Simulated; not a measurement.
# Ga2Ge2C7, PBEsol with spin-orbit coupling: a self-consistent calculation at fixed positions

Program: an electronic-structure code (development build), plane waves with its own PAW datasets. The cell is a known structure type with other elements put in, then strained and with its atoms displaced. It was generated, and needn't be a real material.

## Input

Lengths are in Å, energies in eV and positions fractional. Keys for the starting density, mixing and convergence are left out.

```yaml
crystal:
  lattice:
    - [3.154078, 4.154506, 0.010615]
    - [3.174828, -4.170227, -0.007239]
    - [1.011072, -0.012289, -4.533478]
  atoms:
    - { symbol: Ga, position: [0.293599, 0.698232, 0.000343] }
    - { symbol: Ga, position: [0.702459, 0.301138, 0.993949] }
    - { symbol: Ge, position: [0.232042, 0.216965, 0.605943] }
    - { symbol: Ge, position: [0.77771, 0.775033, 0.403979] }
    - { symbol: C, position: [0.002966, 0.005083, 0.488277] }
    - { symbol: C, position: [0.406347, 0.416855, 0.262546] }
    - { symbol: C, position: [0.596391, 0.588354, 0.72459] }
    - { symbol: C, position: [0.413412, 0.072781, 0.780011] }
    - { symbol: C, position: [0.929652, 0.592698, 0.219224] }
    - { symbol: C, position: [0.604508, 0.924941, 0.206355] }
    - { symbol: C, position: [0.076073, 0.391214, 0.783823] }
kpoints:
  mp_grid: { grid: [4, 4, 4], shift: [0.5, 0.5, 0.5] }
magnetization:
  noncollinear: true
  spin_orbit: true
scf:
  occupations: { method: fermi_dirac, width: 0.0171 }
hamiltonian:
  pseudopotentials: { kind: paw_fr }
  xc: pbesol
basis:
  ecutwfc: 420
```

## Result

- Free energy: -17684.9603 eV per cell, -1607.7237 eV per atom (its zero depends on the PAW datasets)
- Energy extrapolated to zero smearing: -17684.9571 eV per cell
- Valence electrons: 82
- k-points at the start of the run: 32
- Spin: spinor wavefunctions, with every site's spin moment under 0.01 μB

Electrons near each atom are the smooth valence density's integral over a sphere (radii in Å: Ga 1.40, Ge 1.40, C 1.06). The spheres may overlap, only waves up to 11 Å⁻¹ are summed, and the values aren't ionic charges.

| Atom | Electrons |
|---|---|
| Ga 1 | 12.97 |
| Ga 2 | 12.96 |
| Ge 3 | 16.04 |
| Ge 4 | 16.10 |
| C 5 | 4.40 |
| C 6 | 3.70 |
| C 7 | 3.81 |
| C 8 | 4.00 |
| C 9 | 3.91 |
| C 10 | 3.90 |
| C 11 | 3.94 |

Long-wave Fourier components of the smooth valence density, as its integral over the cell times exp(-iG·r), in electrons:

| h k l | d, Å | Re | Im |
|---|---|---|---|
| 0 1 0 | 4.970 | -4.41 | -0.15 |
| 1 0 0 | 4.952 | -4.44 | 0.01 |
| 0 0 1 | 4.534 | 1.71 | 0.78 |
| 1 -1 0 | 4.162 | 8.51 | -0.98 |
| 0 1 1 | 3.691 | 4.17 | -0.08 |
| 1 0 1 | 3.672 | 4.10 | -1.20 |
| 1 0 -1 | 3.090 | -22.7 | 0.48 |
| 1 1 0 | 3.089 | -5.29 | 0.26 |
| 0 1 -1 | 3.088 | -24.7 | -0.80 |
| 1 -1 -1 | 3.073 | -35.6 | 0.94 |
| 1 -1 1 | 3.060 | -33.7 | 0.97 |
| 1 1 1 | 2.858 | 36.5 | -0.10 |
| 1 -2 0 | 2.535 | 15.0 | -0.17 |
| 2 -1 0 | 2.527 | 13.2 | 0.21 |

This state isn't known to be the ground state.
